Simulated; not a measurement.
# FeO3Ba, a composed functional: a self-consistent calculation at fixed positions

Program: an electronic-structure code (development build), plane waves with its own PAW datasets. The cell matches entry 4124844 of the Crystallography Open Database, at 1.007 times its volume per atom.

## Input

Lengths are in Å, energies in eV and positions fractional. Keys for the starting density, mixing and convergence are left out.

```yaml
crystal:
  lattice:
    - [4.02929835, 0.0, 0.0]
    - [0.0, 4.02929835, 0.0]
    - [0.0, 0.0, 4.02929835]
  atoms:
    - { symbol: Fe, position: [0.5, 0.5, 0.5] }
    - { symbol: O, position: [0.5, 0.5, 0.0] }
    - { symbol: O, position: [0.0, 0.5, 0.5] }
    - { symbol: O, position: [0.5, 0.0, 0.5] }
    - { symbol: Ba, position: [0.0, 0.0, 0.0] }
kpoints:
  mp_grid: { grid: [5, 5, 5], shift: [0.5, 0.5, 0.5] }
magnetization:
  spin_polarized: false
scf:
  occupations: { method: fermi_dirac }
  lower_state_search: "off"
hamiltonian:
  pseudopotentials: { kind: paw }
  xc: { exchange: b88, correlation: lyp }
basis:
  ecutwfc: 420
```

## Result

- Free energy: -12166.0734 eV per cell, -2433.2147 eV per atom (its zero depends on the PAW datasets)
- Energy extrapolated to zero smearing: -12165.9486 eV per cell
- Valence electrons: 44
- k-points at the start of the run: 10
- Spin: not polarised

Electrons near each atom are the smooth valence density's integral over a sphere (radii in Å: Fe 1.40, O 0.95, Ba 1.40). The spheres may overlap, only waves up to 11 Å⁻¹ are summed, and the values aren't ionic charges.

| Atom | Electrons |
|---|---|
| Fe 1 | 15.96 |
| O 2 | 5.60 |
| O 3 | 5.60 |
| O 4 | 5.60 |
| Ba 5 | 7.39 |

Long-wave Fourier components of the smooth valence density, as its integral over the cell times exp(-iG·r), in electrons:

| h k l | d, Å | Re | Im |
|---|---|---|---|
| 0 0 1 | 4.029 | -12.7 | 0.00 |
| 0 1 0 | 4.029 | -12.7 | 0.00 |
| 1 0 0 | 4.029 | -12.7 | 0.00 |
| 0 1 1 | 2.849 | 9.68 | 0.00 |
| 0 1 -1 | 2.849 | 9.68 | 0.00 |
| 1 0 1 | 2.849 | 9.68 | 0.00 |
| 1 0 -1 | 2.849 | 9.68 | 0.00 |
| 1 1 0 | 2.849 | 9.68 | 0.00 |
| 1 -1 0 | 2.849 | 9.68 | 0.00 |
| 1 1 1 | 2.326 | 3.17 | 0.00 |
| 1 1 -1 | 2.326 | 3.17 | 0.00 |
| 1 -1 1 | 2.326 | 3.17 | 0.00 |
| 1 -1 -1 | 2.326 | 3.17 | 0.00 |
| 0 0 2 | 2.015 | 18.5 | 0.00 |

This state isn't known to be the ground state.
